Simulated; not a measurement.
# HoS2Rb, a composed functional: a self-consistent calculation at fixed positions

Program: an electronic-structure code (development build), plane waves with its own PAW datasets. The cell matches entry 4030786 of the Crystallography Open Database, at 0.976 times its volume per atom.

## Input

Lengths are in Å, energies in eV and positions fractional. Keys for the starting density, mixing and convergence are left out.

```yaml
crystal:
  lattice:
    - [2.001864, 3.467326, 0.0]
    - [-2.001864, 3.467326, 0.0]
    - [0.0, -2.311551, 7.551913]
  atoms:
    - { symbol: Ho, position: [0.5, 0.5, 0.5], spin: 4.0 }
    - { symbol: S, position: [0.2309, 0.2309, 0.6927], spin: 0.0 }
    - { symbol: S, position: [0.7691, 0.7691, 0.3073], spin: 0.0 }
    - { symbol: Rb, position: [0.0, 0.0, 0.0], spin: 0.0 }
kpoints:
  mp_grid: { grid: [3, 3, 1], shift: [0, 0, 0] }
magnetization:
  spin_polarized: true
scf:
  occupations: { method: cold, width: 0.0177 }
hamiltonian:
  pseudopotentials: { kind: paw }
  xc:
    exchange: hjs_pbesol
    correlation: pbesol
    exx: { coeff: 0.274, omega: 0.168 }
basis:
  ecutwfc: 420
```

## Result

The hybrid ran on the mesh above. Its free energy and density were then corrected to a 5×5×3 mesh, by adding the change that a PBEsol run showed between the two meshes.

- Free energy: -16266.0241 eV per cell, -4066.5060 eV per atom (its zero depends on the PAW datasets)
- Valence electrons: 42
- Spin: collinear
- Total spin moment of the cell: about 4.0 μB

Electrons near each atom are the smooth valence density's integral over a sphere (radii in Å: Ho 1.40, S 1.32, Rb 1.40). The spheres may overlap, only waves up to 11 Å⁻¹ are summed, and the values aren't ionic charges. The spin moments are the program's own, from other spheres that don't overlap.

| Atom | Electrons | Spin moment, μB |
|---|---|---|
| Ho 1 | 18.70 | 3.99 |
| S 2 | 5.43 | -0.01 |
| S 3 | 5.43 | -0.01 |
| Rb 4 | 7.49 | 0.00 |

Long-wave Fourier components of the smooth valence density, as its integral over the cell times exp(-iG·r), in electrons:

| h k l | d, Å | Re | Im |
|---|---|---|---|
| 0 0 1 | 7.552 | -15.2 | 0.00 |
| 0 0 2 | 3.776 | 15.0 | 0.00 |
| 1 1 -1 | 3.427 | -8.80 | 0.00 |
| 0 1 0 | 3.427 | -8.80 | 0.00 |
| 1 0 0 | 3.427 | -8.80 | 0.00 |
| 1 1 0 | 3.316 | 12.8 | 0.00 |
| 0 1 -1 | 3.316 | 12.8 | 0.00 |
| 1 0 -1 | 3.316 | 12.8 | 0.00 |
| 0 1 1 | 2.957 | 22.0 | 0.00 |
| 1 0 1 | 2.957 | 22.0 | 0.00 |
| 1 1 -2 | 2.957 | 22.0 | 0.00 |
| 0 1 -2 | 2.754 | -6.30 | 0.00 |
| 1 0 -2 | 2.754 | -6.30 | 0.00 |
| 1 1 1 | 2.754 | -6.30 | 0.00 |

This state isn't known to be the ground state. An open f shell has many self-consistent states, and a run often ends in a higher one.
